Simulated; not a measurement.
# B3LiCa4N6, PBE: a self-consistent calculation at fixed positions

Program: an electronic-structure code (development build), plane waves with its own PAW datasets. The cell is strained, with displaced atoms. It was generated, and needn't be a real material.

## Input

Lengths are in Å, energies in eV and positions fractional. Keys for the starting density, mixing and convergence are left out.

```yaml
crystal:
  lattice:
    - [-3.654021, 3.810334, 3.681795]
    - [3.675203, -3.71691, 3.609553]
    - [3.382823, 3.445712, -3.588371]
  atoms:
    - { symbol: B, position: [0.992472, 0.48869, 0.502895] }
    - { symbol: B, position: [0.479276, 0.985946, 0.501768] }
    - { symbol: B, position: [0.491642, 0.48713, 0.977826] }
    - { symbol: Li, position: [0.991095, 0.985339, 0.989652] }
    - { symbol: Ca, position: [0.485249, 0.482618, 0.483006] }
    - { symbol: Ca, position: [0.51904, 0.009428, 0.995166] }
    - { symbol: Ca, position: [0.012759, 0.005031, 0.510322] }
    - { symbol: Ca, position: [0.003441, 0.509068, 0.004457] }
    - { symbol: "N", position: [0.995791, 0.337078, 0.310164] }
    - { symbol: "N", position: [0.31572, 0.008411, 0.324984] }
    - { symbol: "N", position: [0.012364, 0.682681, 0.681094] }
    - { symbol: "N", position: [0.657256, 0.983716, 0.650685] }
    - { symbol: "N", position: [0.283556, 0.278518, 0.953289] }
    - { symbol: "N", position: [0.712452, 0.707907, 0.993876] }
kpoints:
  mp_grid: { grid: [4, 4, 4], shift: [0.0, 0.5, 0.0] }
magnetization:
  spin_polarized: false
scf:
  occupations: { method: fermi_dirac }
  lower_state_search: "off"
hamiltonian:
  pseudopotentials: { kind: paw }
  xc: pbe
basis:
  ecutwfc: 420
```

## Result

- Free energy: -10256.9111 eV per cell, -732.6365 eV per atom (its zero depends on the PAW datasets)
- Energy extrapolated to zero smearing: -10256.9111 eV per cell
- Valence electrons: 82
- k-points at the start of the run: 32
- Spin: not polarised

Electrons near each atom are the smooth valence density's integral over a sphere (radii in Å: B 1.15, Li 1.40, Ca 1.40, N 1.02). The spheres may overlap, only waves up to 11 Å⁻¹ are summed, and the values aren't ionic charges.

| Atom | Electrons |
|---|---|
| B 1 | 5.23 |
| B 2 | 5.03 |
| B 3 | 3.49 |
| Li 4 | 3.06 |
| Ca 5 | 8.48 |
| Ca 6 | 8.47 |
| Ca 7 | 8.60 |
| Ca 8 | 8.48 |
| N 9 | 5.24 |
| N 10 | 5.12 |
| N 11 | 5.20 |
| N 12 | 5.25 |
| N 13 | 4.99 |
| N 14 | 4.85 |

Long-wave Fourier components of the smooth valence density, as its integral over the cell times exp(-iG·r), in electrons:

| h k l | d, Å | Re | Im |
|---|---|---|---|
| 1 -1 0 | 5.251 | 0.95 | -1.21 |
| 1 0 0 | 5.205 | 3.23 | -1.39 |
| 0 1 0 | 5.084 | 3.27 | -0.58 |
| 0 1 -1 | 5.071 | 2.16 | -0.72 |
| 1 0 -1 | 5.046 | 2.42 | 2.36 |
| 0 0 1 | 4.867 | 0.78 | 1.24 |
| 1 1 -1 | 3.645 | -9.33 | 2.22 |
| 1 -1 1 | 3.619 | -7.54 | 1.49 |
| 1 -1 -1 | 3.521 | -7.81 | -1.23 |
| 2 -1 0 | 3.047 | -9.61 | -2.78 |
| 2 0 -1 | 3.013 | -12.2 | -1.06 |
| 1 -2 1 | 3.001 | -10.5 | -0.79 |
| 2 -1 -1 | 2.986 | -8.38 | -1.03 |
| 0 2 -1 | 2.975 | -11.9 | -1.00 |

This state isn't known to be the ground state.
